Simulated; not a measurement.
# Si2Os2Sc, PBE: a self-consistent calculation at fixed positions

Program: an electronic-structure code (development build), plane waves with its own PAW datasets. The cell is a known structure type with other elements put in, then strained and with its atoms displaced. It was generated, and needn't be a real material.

## Input

Lengths are in Å, energies in eV and positions fractional. Keys for the starting density, mixing and convergence are left out.

```yaml
crystal:
  lattice:
    - [-0.152133, 3.939139, -0.040691]
    - [4.024455, -0.152133, -0.195114]
    - [2.167626, 1.941775, -5.059324]
  atoms:
    - { symbol: Si, position: [0.376369, 0.39537, 0.265417] }
    - { symbol: Si, position: [0.675668, 0.674016, 0.728352] }
    - { symbol: Os, position: [0.746751, 0.25182, 0.491431] }
    - { symbol: Os, position: [0.298811, 0.781775, 0.469175] }
    - { symbol: Sc, position: [0.020217, 0.972465, 0.015846] }
kpoints:
  mp_grid: { grid: [5, 5, 4], shift: [0.0, 0.0, 0.5] }
magnetization:
  spin_polarized: false
scf:
  occupations: { method: fermi_dirac }
  lower_state_search: "off"
hamiltonian:
  pseudopotentials: { kind: paw }
  xc: pbe
basis:
  ecutwfc: 420
```

## Result

- Free energy: -26177.6666 eV per cell, -5235.5333 eV per atom (its zero depends on the PAW datasets)
- Energy extrapolated to zero smearing: -26177.6142 eV per cell
- Valence electrons: 51
- k-points at the start of the run: 50
- Spin: not polarised

Electrons near each atom are the smooth valence density's integral over a sphere (radii in Å: Si 1.40, Os 1.40, Sc 1.40). The spheres may overlap, only waves up to 11 Å⁻¹ are summed, and the values aren't ionic charges.

| Atom | Electrons |
|---|---|
| Si 1 | 4.70 |
| Si 2 | 4.39 |
| Os 3 | 15.54 |
| Os 4 | 15.46 |
| Sc 5 | 9.47 |

Long-wave Fourier components of the smooth valence density, as its integral over the cell times exp(-iG·r), in electrons:

| h k l | d, Å | Re | Im |
|---|---|---|---|
| 0 0 1 | 4.923 | -17.5 | -4.08 |
| 0 1 1 | 3.838 | 4.47 | 1.08 |
| 1 0 1 | 3.682 | 6.66 | -1.32 |
| 1 0 0 | 3.618 | 1.75 | -0.09 |
| 0 1 0 | 3.589 | 7.08 | 1.50 |
| 1 -1 0 | 2.920 | -9.81 | -1.04 |
| 1 1 1 | 2.701 | -8.69 | 1.08 |
| 0 1 2 | 2.667 | 6.22 | -0.50 |
| 1 -1 -1 | 2.570 | 20.0 | -3.54 |
| 1 0 2 | 2.551 | 5.76 | -1.89 |
| 1 0 -1 | 2.488 | 9.50 | -1.23 |
| 0 0 2 | 2.462 | 17.7 | 2.40 |
| 1 -1 1 | 2.457 | 18.8 | -0.83 |
| 1 1 2 | 2.455 | 19.3 | -0.77 |

This state isn't known to be the ground state.
